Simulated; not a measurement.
# TaS2, a composed functional: a self-consistent calculation at fixed positions

Program: an electronic-structure code (development build), plane waves with its own PAW datasets. The cell is a known structure type with other elements put in, then strained and with its atoms displaced. It was generated, and needn't be a real material.

## Input

Lengths are in Å, energies in eV and positions fractional. Keys for the starting density, mixing and convergence are left out.

```yaml
crystal:
  lattice:
    - [-3.222319, 0.016644, 0.026454]
    - [1.517046, -0.264286, 11.923387]
    - [1.596636, 2.823713, -0.076006]
  atoms:
    - { symbol: Ta, position: [0.962167, 0.00143, 0.948195] }
    - { symbol: S, position: [0.224689, 0.882297, 0.647581] }
    - { symbol: S, position: [0.536835, 0.171328, 0.721271] }
kpoints:
  mp_grid: { grid: [6, 2, 6], shift: [0.0, 0.0, 0.0] }
magnetization:
  spin_polarized: false
scf:
  occupations: { method: fermi_dirac }
  lower_state_search: "off"
hamiltonian:
  pseudopotentials: { kind: paw }
  xc: { exchange: rpw86, correlation: pbe }
basis:
  ecutwfc: 420
```

## Result

- Free energy: -11838.7409 eV per cell, -3946.2470 eV per atom (its zero depends on the PAW datasets)
- Energy extrapolated to zero smearing: -11838.6964 eV per cell
- Valence electrons: 25
- k-points at the start of the run: 40
- Spin: not polarised

Electrons near each atom are the smooth valence density's integral over a sphere (radii in Å: Ta 1.40, S 1.32). The spheres may overlap, only waves up to 11 Å⁻¹ are summed, and the values aren't ionic charges.

| Atom | Electrons |
|---|---|
| Ta 1 | 11.40 |
| S 2 | 5.74 |
| S 3 | 5.17 |

Long-wave Fourier components of the smooth valence density, as its integral over the cell times exp(-iG·r), in electrons:

| h k l | d, Å | Re | Im |
|---|---|---|---|
| 0 1 0 | 11.927 | 19.2 | -1.31 |
| 0 2 0 | 5.963 | 8.38 | 0.58 |
| 0 3 0 | 3.976 | 2.54 | 3.10 |
| 0 4 0 | 2.982 | 2.83 | 2.71 |
| 0 0 1 | 2.830 | 3.90 | 6.17 |
| 1 -1 0 | 2.796 | 2.97 | -2.19 |
| 1 0 0 | 2.791 | 3.92 | -0.36 |
| 0 1 -1 | 2.781 | 3.70 | -4.97 |
| 1 0 -1 | 2.780 | 4.78 | 2.63 |
| 1 -1 -1 | 2.757 | 3.70 | 3.41 |
| 0 1 1 | 2.727 | 4.98 | 3.64 |
| 1 1 -1 | 2.660 | 5.59 | -0.87 |
| 1 -2 0 | 2.658 | 3.98 | -1.06 |
| 1 1 0 | 2.646 | 6.48 | 1.97 |

This state isn't known to be the ground state.
